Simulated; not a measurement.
# Cs2KTe6V, r2SCAN: a self-consistent calculation at fixed positions

Program: an electronic-structure code (development build), plane waves with its own PAW datasets. The cell is a known structure type with other elements put in, at an estimated volume. It was generated, and needn't be a real material.

## Input

Lengths are in Å, energies in eV and positions fractional. Keys for the starting density, mixing and convergence are left out.

```yaml
crystal:
  lattice:
    - [0.0, 5.333677, 5.333677]
    - [5.333677, 0.0, 5.333677]
    - [5.333677, 5.333677, 0.0]
  atoms:
    - { symbol: Cs, position: [0.25, 0.25, 0.25] }
    - { symbol: Cs, position: [0.75, 0.75, 0.75] }
    - { symbol: K, position: [0.5, 0.5, 0.5] }
    - { symbol: Te, position: [0.78, 0.22, 0.22] }
    - { symbol: Te, position: [0.22, 0.78, 0.22] }
    - { symbol: Te, position: [0.22, 0.78, 0.78] }
    - { symbol: Te, position: [0.78, 0.22, 0.78] }
    - { symbol: Te, position: [0.22, 0.22, 0.78] }
    - { symbol: Te, position: [0.78, 0.78, 0.22] }
    - { symbol: V, position: [0.0, 0.0, 0.0] }
kpoints:
  mp_grid: { grid: [3, 3, 3], shift: [0.0, 0.0, 0.0] }
magnetization:
  spin_polarized: false
scf:
  occupations: { method: fermi_dirac, width: 0.0309 }
  lower_state_search: "off"
hamiltonian:
  pseudopotentials: { kind: paw }
  xc: r2scan
basis:
  ecutwfc: 500
```

## Result

- Free energy: -57800.2765 eV per cell, -5780.0276 eV per atom (its zero depends on the PAW datasets)
- Energy extrapolated to zero smearing: -57800.2558 eV per cell
- Valence electrons: 136
- k-points at the start of the run: 4
- Spin: not polarised

Electrons near each atom are the smooth valence density's integral over a sphere (radii in Å: Cs 1.40, K 1.40, Te 1.40, V 1.40). The spheres may overlap, only waves up to 11 Å⁻¹ are summed, and the values aren't ionic charges.

| Atom | Electrons |
|---|---|
| Cs 1 | 6.71 |
| Cs 2 | 6.71 |
| K 3 | 8.06 |
| Te 4 | 14.27 |
| Te 5 | 14.27 |
| Te 6 | 14.27 |
| Te 7 | 14.27 |
| Te 8 | 14.27 |
| Te 9 | 14.27 |
| V 10 | 13.56 |

Long-wave Fourier components of the smooth valence density, as its integral over the cell times exp(-iG·r), in electrons:

| h k l | d, Å | Re | Im |
|---|---|---|---|
| 0 1 0 | 6.159 | 19.4 | 0.00 |
| 1 0 0 | 6.159 | 19.4 | 0.00 |
| 1 1 1 | 6.159 | 19.4 | 0.00 |
| 0 0 1 | 6.159 | 19.4 | 0.00 |
| 0 1 1 | 5.334 | 34.4 | 0.00 |
| 1 0 1 | 5.334 | 34.4 | 0.00 |
| 1 1 0 | 5.334 | 34.4 | 0.00 |
| 1 1 2 | 3.772 | 5.09 | 0.00 |
| 1 2 1 | 3.772 | 5.09 | 0.00 |
| 1 -1 0 | 3.772 | 5.09 | 0.00 |
| 2 1 1 | 3.772 | 5.09 | 0.00 |
| 0 1 -1 | 3.772 | 5.09 | 0.00 |
| 1 0 -1 | 3.772 | 5.09 | 0.00 |
| 0 2 1 | 3.216 | 0.34 | 0.00 |

This state isn't known to be the ground state.
